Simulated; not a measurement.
# Co2Ta, HSE06: a self-consistent calculation at fixed positions

Program: an electronic-structure code (development build), plane waves with its own PAW datasets. The cell is a known structure type with other elements put in, at an estimated volume. It was generated, and needn't be a real material.

## Input

Lengths are in Å, energies in eV and positions fractional. Keys for the starting density, mixing and convergence are left out.

```yaml
crystal:
  lattice:
    - [0.0, 0.0, 3.616008]
    - [2.76305, 0.0, 0.0]
    - [1.381525, 4.005755, -1.808004]
  atoms:
    - { symbol: Co, position: [0.339, 0.661, 0.678], spin: 3.0 }
    - { symbol: Co, position: [0.661, 0.339, 0.322], spin: -3.0 }
    - { symbol: Ta, position: [0.0, 0.0, 0.0] }
kpoints:
  mp_grid: { grid: [6, 7, 5], shift: [0, 0, 0] }
magnetization:
  spin_polarized: true
scf:
  occupations: { method: fermi_dirac }
hamiltonian:
  pseudopotentials: { kind: paw }
  xc: hse06
basis:
  ecutwfc: 420
```

## Result

- Free energy: -20180.9269 eV per cell, -6726.9756 eV per atom (its zero depends on the PAW datasets)
- Energy extrapolated to zero smearing: -20180.9017 eV per cell
- Valence electrons: 47
- k-points at the start of the run: 106
- Spin: collinear
- Total spin moment of the cell: about 0.0 μB

Electrons near each atom are the smooth valence density's integral over a sphere (radii in Å: Co 1.39, Ta 1.40). The spheres may overlap, only waves up to 11 Å⁻¹ are summed, and the values aren't ionic charges. The spin moments are the program's own, from other spheres that don't overlap.

| Atom | Electrons | Spin moment, μB |
|---|---|---|
| Co 1 | 16.90 | 1.87 |
| Co 2 | 16.90 | -1.87 |
| Ta 3 | 11.51 | 0.00 |

Long-wave Fourier components of the smooth valence density, as the integral over the cell of the density times exp(-iG·r), in electrons:

| h k l | d, Å | Re | Im |
|---|---|---|---|
| 0 0 1 | 4.006 | -3.73 | 0.00 |
| 1 0 0 | 3.296 | -6.74 | 0.00 |
| 1 0 -1 | 3.296 | -6.74 | 0.00 |
| 0 1 0 | 2.612 | -6.99 | 0.00 |
| 0 1 1 | 2.612 | -6.99 | 0.00 |
| 1 1 0 | 2.196 | 24.6 | 0.00 |
| 1 -1 -1 | 2.196 | 24.6 | 0.00 |
| 1 0 1 | 2.148 | 24.0 | 0.00 |
| 1 0 -2 | 2.148 | 24.0 | 0.00 |
| 0 0 2 | 2.003 | -8.35 | 0.00 |
| 1 1 1 | 1.925 | -4.95 | 0.00 |
| 1 1 -1 | 1.925 | -4.95 | 0.00 |
| 1 -1 0 | 1.925 | -4.95 | 0.00 |
| 1 -1 -2 | 1.925 | -4.95 | 0.00 |

This state isn't known to be the ground state.
